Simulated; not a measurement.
# Se2CrAg, a composed functional: a self-consistent calculation at fixed positions

Program: an electronic-structure code (development build), plane waves with its own PAW datasets. The cell matches entry 1509271 of the Crystallography Open Database, at 1.001 times its volume per atom.

## Input

Lengths are in Å, energies in eV and positions fractional. Keys for the starting density, mixing and convergence are left out.

```yaml
crystal:
  lattice:
    - [3.691928, 0.0, 0.0]
    - [-1.845964, 3.197304, 0.0]
    - [-1.845964, 1.065768, 7.075109]
  atoms:
    - { symbol: Se, position: [0.14, 0.86, 0.42], spin: 0.0 }
    - { symbol: Cr, position: [0.73, 0.27, 0.19], spin: 3.0 }
    - { symbol: Ag, position: [0.27, 0.73, 0.81], spin: 0.0 }
    - { symbol: Se, position: [0.0, 0.0, 0.0], spin: 0.0 }
kpoints:
  mp_grid: { grid: [3, 3, 2], shift: [0, 0, 0] }
magnetization:
  spin_polarized: true
scf:
  occupations: { method: fermi_dirac }
hamiltonian:
  pseudopotentials: { kind: paw }
  xc:
    exchange: pbe
    correlation: pbe
    exx: { coeff: 0.443, omega: 0.285 }
basis:
  ecutwfc: 420
```

## Result

The hybrid ran on the mesh above. Its free energy and density were then corrected to a 6×6×3 mesh, by adding the change that a PBE run showed between the two meshes.

- Free energy: -21917.1394 eV per cell, -5479.2849 eV per atom (its zero depends on the PAW datasets)
- Valence electrons: 65
- k-points at the start of the run: 8
- Spin: collinear
- Total spin moment of the cell: about 3.0 μB

Electrons near each atom are the smooth valence density's integral over a sphere (radii in Å: Se 1.40, Cr 1.40, Ag 1.40). The spheres may overlap, only waves up to 11 Å⁻¹ are summed, and the values aren't ionic charges. The spin moments are the program's own, from other spheres that don't overlap.

| Atom | Electrons | Spin moment, μB |
|---|---|---|
| Se 1 | 14.97 | -0.43 |
| Cr 2 | 13.12 | 3.43 |
| Ag 3 | 18.17 | -0.03 |
| Se 4 | 15.42 | -0.20 |

Long-wave Fourier components of the smooth valence density, as its integral over the cell times exp(-iG·r), in electrons:

| h k l | d, Å | Re | Im |
|---|---|---|---|
| 0 0 1 | 7.075 | 12.9 | -2.77 |
| 0 0 2 | 3.538 | 0.70 | 12.7 |
| 1 0 0 | 3.162 | 15.6 | -12.1 |
| 1 -1 -1 | 3.162 | 15.6 | 12.1 |
| 0 1 0 | 3.162 | 15.6 | 12.1 |
| 1 0 -1 | 3.061 | -12.6 | 9.96 |
| 0 1 1 | 3.061 | -12.6 | -9.96 |
| 1 -1 0 | 3.061 | -12.6 | -9.94 |
| 0 1 -1 | 2.739 | 18.8 | -2.26 |
| 1 0 1 | 2.739 | 18.8 | 2.26 |
| 1 -1 -2 | 2.739 | 18.8 | -2.27 |
| 0 1 2 | 2.554 | -4.79 | 6.90 |
| 1 0 -2 | 2.554 | -4.79 | -6.90 |
| 1 -1 1 | 2.554 | -4.79 | 6.90 |

This state isn't known to be the ground state.
